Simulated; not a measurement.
# O6Ta6Se, a composed functional: a self-consistent calculation at fixed positions

Program: an electronic-structure code (development build), plane waves with its own PAW datasets. The cell is a known structure type with other elements put in, at an estimated volume. It was generated, and needn't be a real material.

## Input

Lengths are in Å, energies in eV and positions fractional. Keys for the starting density, mixing and convergence are left out.

```yaml
crystal:
  lattice:
    - [4.245041, 2.450879, 2.76416]
    - [-4.245041, 2.450879, 2.76416]
    - [0.0, -4.90175, 2.76416]
  atoms:
    - { symbol: O, position: [0.28648, 0.95303, 0.11821] }
    - { symbol: O, position: [0.11821, 0.28648, 0.95303] }
    - { symbol: O, position: [0.95303, 0.11821, 0.28648] }
    - { symbol: O, position: [0.71352, 0.04697, 0.88179] }
    - { symbol: O, position: [0.88179, 0.71352, 0.04697] }
    - { symbol: O, position: [0.04697, 0.88179, 0.71352] }
    - { symbol: Ta, position: [0.15165, 0.28572, 0.57163] }
    - { symbol: Ta, position: [0.57163, 0.15165, 0.28572] }
    - { symbol: Ta, position: [0.28572, 0.57163, 0.15165] }
    - { symbol: Ta, position: [0.84835, 0.71428, 0.42837] }
    - { symbol: Ta, position: [0.42837, 0.84835, 0.71428] }
    - { symbol: Ta, position: [0.71428, 0.42837, 0.84835] }
    - { symbol: Se, position: [0.0, 0.0, 0.0] }
kpoints:
  mp_grid: { grid: [3, 3, 3], shift: [0.0, 0.0, 0.0] }
magnetization:
  spin_polarized: false
scf:
  occupations: { method: fermi_dirac }
  lower_state_search: "off"
hamiltonian:
  pseudopotentials: { kind: paw }
  xc: { exchange: r2scan, correlation: pbe }
basis:
  ecutwfc: 500
```

## Result

- Free energy: -68532.4441 eV per cell, -5271.7265 eV per atom (its zero depends on the PAW datasets)
- Energy extrapolated to zero smearing: -68532.3657 eV per cell
- Valence electrons: 130
- k-points at the start of the run: 6
- Spin: not polarised

Electrons near each atom are the smooth valence density's integral over a sphere (radii in Å: O 0.95, Ta 1.40, Se 1.40). The spheres may overlap, only waves up to 11 Å⁻¹ are summed, and the values aren't ionic charges.

| Atom | Electrons |
|---|---|
| O 1 | 6.04 |
| O 2 | 6.04 |
| O 3 | 6.04 |
| O 4 | 6.04 |
| O 5 | 6.04 |
| O 6 | 6.04 |
| Ta 7 | 11.32 |
| Ta 8 | 11.32 |
| Ta 9 | 11.32 |
| Ta 10 | 11.32 |
| Ta 11 | 11.32 |
| Ta 12 | 11.32 |
| Se 13 | 18.84 |

Long-wave Fourier components of the smooth valence density, as its integral over the cell times exp(-iG·r), in electrons:

| h k l | d, Å | Re | Im |
|---|---|---|---|
| 0 0 1 | 5.502 | 18.1 | 0.00 |
| 0 1 0 | 5.502 | 18.1 | 0.00 |
| 1 0 0 | 5.502 | 18.1 | 0.00 |
| 0 1 -1 | 4.245 | 10.1 | 0.00 |
| 1 0 -1 | 4.245 | 10.1 | 0.00 |
| 1 -1 0 | 4.245 | 10.1 | 0.00 |
| 0 1 1 | 3.612 | 5.78 | 0.00 |
| 1 0 1 | 3.612 | 5.78 | 0.00 |
| 1 1 0 | 3.612 | 5.78 | 0.00 |
| 1 1 -1 | 3.361 | 3.65 | 0.00 |
| 1 -1 1 | 3.361 | 3.65 | 0.00 |
| 1 -1 -1 | 3.361 | 3.65 | 0.00 |
| 1 1 1 | 2.764 | 30.0 | 0.00 |
| 0 0 2 | 2.751 | 3.15 | 0.00 |

This state isn't known to be the ground state.
